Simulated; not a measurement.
# VF3K, HSE06: a self-consistent calculation at fixed positions

Program: an electronic-structure code (development build), plane waves with its own PAW datasets. The cell is strained, with displaced atoms. It was generated, and needn't be a real material.

## Input

Lengths are in Å, energies in eV and positions fractional. Keys for the starting density, mixing and convergence are left out.

```yaml
crystal:
  lattice:
    - [4.213955, -0.004299, 0.027186]
    - [-0.004299, 4.311176, 0.04821]
    - [0.027186, 0.04821, 4.139845]
  atoms:
    - { symbol: V, position: [0.498702, 0.483826, 0.487723], spin: 2.0 }
    - { symbol: F, position: [0.51022, 0.501907, 0.056129] }
    - { symbol: F, position: [0.022974, 0.492949, 0.542723] }
    - { symbol: F, position: [0.450475, 0.053391, 0.524462] }
    - { symbol: K, position: [0.018421, 0.017025, 0.967059] }
kpoints:
  mp_grid: { grid: [4, 4, 4], shift: [0, 0, 0] }
magnetization:
  spin_polarized: true
scf:
  occupations: { method: fermi_dirac }
hamiltonian:
  pseudopotentials: { kind: paw }
  xc: hse06
basis:
  ecutwfc: 420
```

## Result

- Free energy: -6879.9333 eV per cell, -1375.9867 eV per atom (its zero depends on the PAW datasets)
- Energy extrapolated to zero smearing: -6879.9333 eV per cell
- Valence electrons: 43
- k-points at the start of the run: 36
- Spin: collinear
- Total spin moment of the cell: about 3.0 μB

Electrons near each atom are the smooth valence density's integral over a sphere (radii in Å: V 1.40, F 0.96, K 1.40). The spheres may overlap, only waves up to 11 Å⁻¹ are summed, and the values aren't ionic charges. The spin moments are the program's own, from other spheres that don't overlap.

| Atom | Electrons | Spin moment, μB |
|---|---|---|
| V 1 | 12.79 | 1.98 |
| F 2 | 6.83 | 0.04 |
| F 3 | 6.77 | 0.02 |
| F 4 | 6.80 | 0.03 |
| K 5 | 7.82 | 0.00 |

Long-wave Fourier components of the smooth valence density, as its integral over the cell times exp(-iG·r), in electrons:

| h k l | d, Å | Re | Im |
|---|---|---|---|
| 0 1 0 | 4.310 | -10.3 | -4.04 |
| 1 0 0 | 4.214 | -9.71 | -3.28 |
| 0 0 1 | 4.139 | -10.1 | 1.02 |
| 0 1 1 | 3.020 | 8.65 | 5.42 |
| 1 -1 0 | 3.017 | 9.11 | -3.46 |
| 1 1 0 | 3.010 | 7.76 | 0.08 |
| 1 0 1 | 2.972 | 8.65 | 6.53 |
| 0 1 -1 | 2.952 | 7.70 | -0.48 |
| 1 0 -1 | 2.934 | 7.17 | -1.93 |
| 1 1 1 | 2.464 | 10.8 | -6.12 |
| 1 -1 -1 | 2.446 | 9.72 | 5.72 |
| 1 -1 1 | 2.430 | 9.79 | -0.85 |
| 1 1 -1 | 2.405 | 10.5 | 0.85 |
| 0 2 0 | 2.155 | 21.6 | -1.89 |

This state isn't known to be the ground state. A hybrid can settle in a wrong state on a partly filled d or f shell, so these values are doubtful.
